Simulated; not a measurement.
# Eu2Si2K2S8, a composed functional: a self-consistent calculation at fixed positions

Program: an electronic-structure code (development build), plane waves with its own PAW datasets. The cell is strained, with displaced atoms. It was generated, and needn't be a real material.

## Input

Lengths are in Å, energies in eV and positions fractional. Keys for the starting density, mixing and convergence are left out.

```yaml
crystal:
  lattice:
    - [6.474472, 0.029955, 0.021405]
    - [0.030682, 6.60538, -0.122849]
    - [-2.615481, -0.164427, 8.086671]
  atoms:
    - { symbol: Eu, position: [0.27492, 0.212136, 0.46539] }
    - { symbol: Eu, position: [0.714303, 0.708859, 0.53986] }
    - { symbol: Si, position: [0.708864, 0.173462, 0.32645] }
    - { symbol: Si, position: [0.279867, 0.688717, 0.690159] }
    - { symbol: K, position: [0.239126, 0.172335, 0.934593] }
    - { symbol: K, position: [0.757023, 0.686924, 0.061022] }
    - { symbol: S, position: [0.488596, 0.941426, 0.719069] }
    - { symbol: S, position: [0.507479, 0.453774, 0.296902] }
    - { symbol: S, position: [0.531309, 0.449974, 0.735015] }
    - { symbol: S, position: [0.479983, 0.944723, 0.28565] }
    - { symbol: S, position: [0.891753, 0.185255, 0.157829] }
    - { symbol: S, position: [0.088895, 0.678742, 0.849957] }
    - { symbol: S, position: [0.06883, 0.625692, 0.408957] }
    - { symbol: S, position: [0.917378, 0.120149, 0.577257] }
kpoints:
  mp_grid: { grid: [3, 3, 3], shift: [0.5, 0.5, 0.0] }
magnetization:
  spin_polarized: false
scf:
  occupations: { method: fermi_dirac }
  lower_state_search: standard
hamiltonian:
  pseudopotentials: { kind: paw }
  xc: { exchange: r2scan, correlation: pbe }
basis:
  ecutwfc: 500
```

## Result

- Free energy: -29176.6447 eV per cell, -2084.0461 eV per atom (its zero depends on the PAW datasets)
- Energy extrapolated to zero smearing: -29176.6422 eV per cell
- Valence electrons: 108
- k-points at the start of the run: 14
- Spin: not polarised

Electrons near each atom are the smooth valence density's integral over a sphere (radii in Å: Eu 1.40, Si 1.40, K 1.40, S 1.32). The spheres may overlap, only waves up to 11 Å⁻¹ are summed, and the values aren't ionic charges.

| Atom | Electrons |
|---|---|
| Eu 1 | 14.55 |
| Eu 2 | 14.61 |
| Si 3 | 4.02 |
| Si 4 | 3.83 |
| K 5 | 7.82 |
| K 6 | 7.83 |
| S 7 | 5.52 |
| S 8 | 5.48 |
| S 9 | 5.45 |
| S 10 | 5.57 |
| S 11 | 5.43 |
| S 12 | 5.44 |
| S 13 | 5.33 |
| S 14 | 5.45 |

Long-wave Fourier components of the smooth valence density, as its integral over the cell times exp(-iG·r), in electrons:

| h k l | d, Å | Re | Im |
|---|---|---|---|
| 0 0 1 | 8.091 | -25.1 | 0.50 |
| 0 1 0 | 6.602 | 0.31 | 0.93 |
| 1 0 0 | 6.167 | -8.56 | 0.94 |
| 1 0 -1 | 5.836 | 1.71 | 0.45 |
| 0 1 -1 | 5.212 | 8.92 | 1.71 |
| 0 1 1 | 5.024 | -8.54 | -0.34 |
| 1 -1 0 | 4.512 | 24.4 | -6.06 |
| 1 1 0 | 4.501 | -24.1 | -7.71 |
| 1 1 -1 | 4.426 | 9.92 | -0.74 |
| 1 -1 -1 | 4.320 | -12.3 | -3.41 |
| 1 0 1 | 4.312 | 10.5 | -0.52 |
| 0 0 2 | 4.045 | 14.3 | 1.94 |
| 1 0 -2 | 3.985 | -12.0 | 0.33 |
| 1 -1 1 | 3.647 | -8.86 | -0.13 |

This state isn't known to be the ground state.
